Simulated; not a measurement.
# Ba5Mn2Sb4O2, r2SCAN: a self-consistent calculation at fixed positions

Program: an electronic-structure code (development build), plane waves with its own PAW datasets. The cell is a known structure type with other elements put in, at an estimated volume. It was generated, and needn't be a real material.

## Input

Lengths are in Å, energies in eV and positions fractional. Keys for the starting density, mixing and convergence are left out.

```yaml
crystal:
  lattice:
    - [0.0, 4.8627222, 0.0]
    - [8.50944261, -2.4313606, 0.0]
    - [-0.34057484, 2.4313606, -8.89665274]
  atoms:
    - { symbol: Ba, position: [0.02659, 0.3501, 0.29692] }
    - { symbol: Ba, position: [0.97341, 0.6499, 0.70308] }
    - { symbol: Ba, position: [0.2997, 0.94944, 0.35004] }
    - { symbol: Ba, position: [0.7003, 0.05056, 0.64996] }
    - { symbol: Ba, position: [0.0, 0.0, 0.0] }
    - { symbol: Mn, position: [0.26114, 0.39981, 0.87753] }
    - { symbol: Mn, position: [0.73886, 0.60019, 0.12247] }
    - { symbol: Sb, position: [0.36548, 0.72058, 0.98962] }
    - { symbol: Sb, position: [0.63452, 0.27942, 0.01038] }
    - { symbol: Sb, position: [0.39272, 0.35212, 0.56668] }
    - { symbol: Sb, position: [0.60728, 0.64788, 0.43332] }
    - { symbol: O, position: [0.1297, 0.9462, 0.6868] }
    - { symbol: O, position: [0.8703, 0.0538, 0.3132] }
kpoints:
  mp_grid: { grid: [4, 2, 2], shift: [0.5, 0.5, 0.5] }
magnetization:
  spin_polarized: false
scf:
  occupations: { method: fermi_dirac }
  lower_state_search: "off"
hamiltonian:
  pseudopotentials: { kind: paw }
  xc: r2scan
basis:
  ecutwfc: 500
```

## Result

- Free energy: -64771.4500 eV per cell, -4982.4192 eV per atom (its zero depends on the PAW datasets)
- Energy extrapolated to zero smearing: -64771.2277 eV per cell
- Valence electrons: 152
- k-points at the start of the run: 8
- Spin: not polarised

Electrons near each atom are the smooth valence density's integral over a sphere (radii in Å: Ba 1.40, Mn 1.40, Sb 1.40, O 0.95). The spheres may overlap, only waves up to 11 Å⁻¹ are summed, and the values aren't ionic charges.

| Atom | Electrons |
|---|---|
| Ba 1 | 7.41 |
| Ba 2 | 7.41 |
| Ba 3 | 7.39 |
| Ba 4 | 7.39 |
| Ba 5 | 7.40 |
| Mn 6 | 14.04 |
| Mn 7 | 14.04 |
| Sb 8 | 13.17 |
| Sb 9 | 13.17 |
| Sb 10 | 13.21 |
| Sb 11 | 13.21 |
| O 12 | 5.62 |
| O 13 | 5.62 |

Long-wave Fourier components of the smooth valence density, as its integral over the cell times exp(-iG·r), in electrons:

| h k l | d, Å | Re | Im |
|---|---|---|---|
| 0 0 1 | 8.897 | 11.8 | 0.00 |
| 0 1 0 | 8.503 | -19.1 | 0.00 |
| 0 1 -1 | 6.268 | -15.6 | 0.00 |
| 0 1 1 | 6.033 | -2.15 | 0.00 |
| 1 0 0 | 4.534 | -13.9 | 0.00 |
| 1 -1 1 | 4.534 | -13.9 | 0.00 |
| 1 0 1 | 4.510 | 22.6 | 0.00 |
| 1 -1 0 | 4.510 | 22.6 | 0.00 |
| 0 0 2 | 4.448 | 24.0 | 0.00 |
| 0 2 0 | 4.252 | -0.60 | 0.00 |
| 0 1 -2 | 4.005 | -15.5 | 0.00 |
| 0 2 -1 | 3.894 | 4.52 | 0.00 |
| 0 1 2 | 3.881 | -10.6 | 0.00 |
| 0 2 1 | 3.780 | -26.8 | 0.00 |

This state isn't known to be the ground state.
